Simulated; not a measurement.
# Ba2YbReO6, PBE: a self-consistent calculation at fixed positions

Program: an electronic-structure code (development build), plane waves with its own PAW datasets. The cell is strained, with displaced atoms. It was generated, and needn't be a real material.

## Input

Lengths are in Å, energies in eV and positions fractional. Keys for the starting density, mixing and convergence are left out.

```yaml
crystal:
  lattice:
    - [0.00578, 4.193443, 4.204944]
    - [4.212959, 0.000252, 4.210471]
    - [4.200423, 4.186434, 0.012789]
  atoms:
    - { symbol: Ba, position: [0.223104, 0.27687, 0.240333] }
    - { symbol: Ba, position: [0.731969, 0.724574, 0.773185] }
    - { symbol: Yb, position: [0.511404, 0.477044, 0.514819] }
    - { symbol: Re, position: [0.002561, 0.986926, 0.020238] }
    - { symbol: O, position: [0.750294, 0.232335, 0.250619] }
    - { symbol: O, position: [0.255463, 0.749745, 0.256272] }
    - { symbol: O, position: [0.224379, 0.750596, 0.769772] }
    - { symbol: O, position: [0.759439, 0.239941, 0.76622] }
    - { symbol: O, position: [0.293257, 0.231885, 0.729883] }
    - { symbol: O, position: [0.749168, 0.749133, 0.267001] }
kpoints:
  mp_grid: { grid: [4, 4, 4], shift: [0.5, 0.0, 0.0] }
magnetization:
  spin_polarized: false
scf:
  occupations: { method: fermi_dirac }
  lower_state_search: "off"
hamiltonian:
  pseudopotentials: { kind: paw }
  xc: pbe
basis:
  ecutwfc: 420
```

## Result

- Free energy: -39975.7102 eV per cell, -3997.5710 eV per atom (its zero depends on the PAW datasets)
- Energy extrapolated to zero smearing: -39975.5951 eV per cell
- Valence electrons: 95
- k-points at the start of the run: 32
- Spin: not polarised

Electrons near each atom are the smooth valence density's integral over a sphere (radii in Å: Ba 1.40, Yb 1.40, Re 1.40, O 0.95). The spheres may overlap, only waves up to 11 Å⁻¹ are summed, and the values aren't ionic charges.

| Atom | Electrons |
|---|---|
| Ba 1 | 7.37 |
| Ba 2 | 7.37 |
| Yb 3 | 22.77 |
| Re 4 | 13.68 |
| O 5 | 5.69 |
| O 6 | 5.66 |
| O 7 | 5.65 |
| O 8 | 5.68 |
| O 9 | 5.69 |
| O 10 | 5.66 |

Long-wave Fourier components of the smooth valence density, as the integral over the cell of the density times exp(-iG·r), in electrons:

| h k l | d, Å | Re | Im |
|---|---|---|---|
| 1 1 1 | 4.855 | -7.52 | -0.24 |
| 0 1 0 | 4.855 | -9.14 | -1.89 |
| 1 0 0 | 4.846 | -8.90 | 1.55 |
| 0 0 1 | 4.835 | -7.80 | 0.36 |
| 0 1 1 | 4.204 | 29.3 | 1.47 |
| 1 1 0 | 4.201 | 29.3 | 2.61 |
| 1 0 1 | 4.190 | 29.1 | -5.65 |
| 1 2 1 | 2.978 | 21.9 | 1.24 |
| 1 -1 0 | 2.970 | 21.2 | -4.55 |
| 2 1 1 | 2.969 | 21.9 | 3.72 |
| 1 0 -1 | 2.965 | 22.3 | 2.64 |
| 1 1 2 | 2.965 | 21.8 | -2.13 |
| 0 1 -1 | 2.964 | 21.1 | 5.41 |
| 0 2 1 | 2.538 | -6.16 | -2.51 |

This state isn't known to be the ground state.
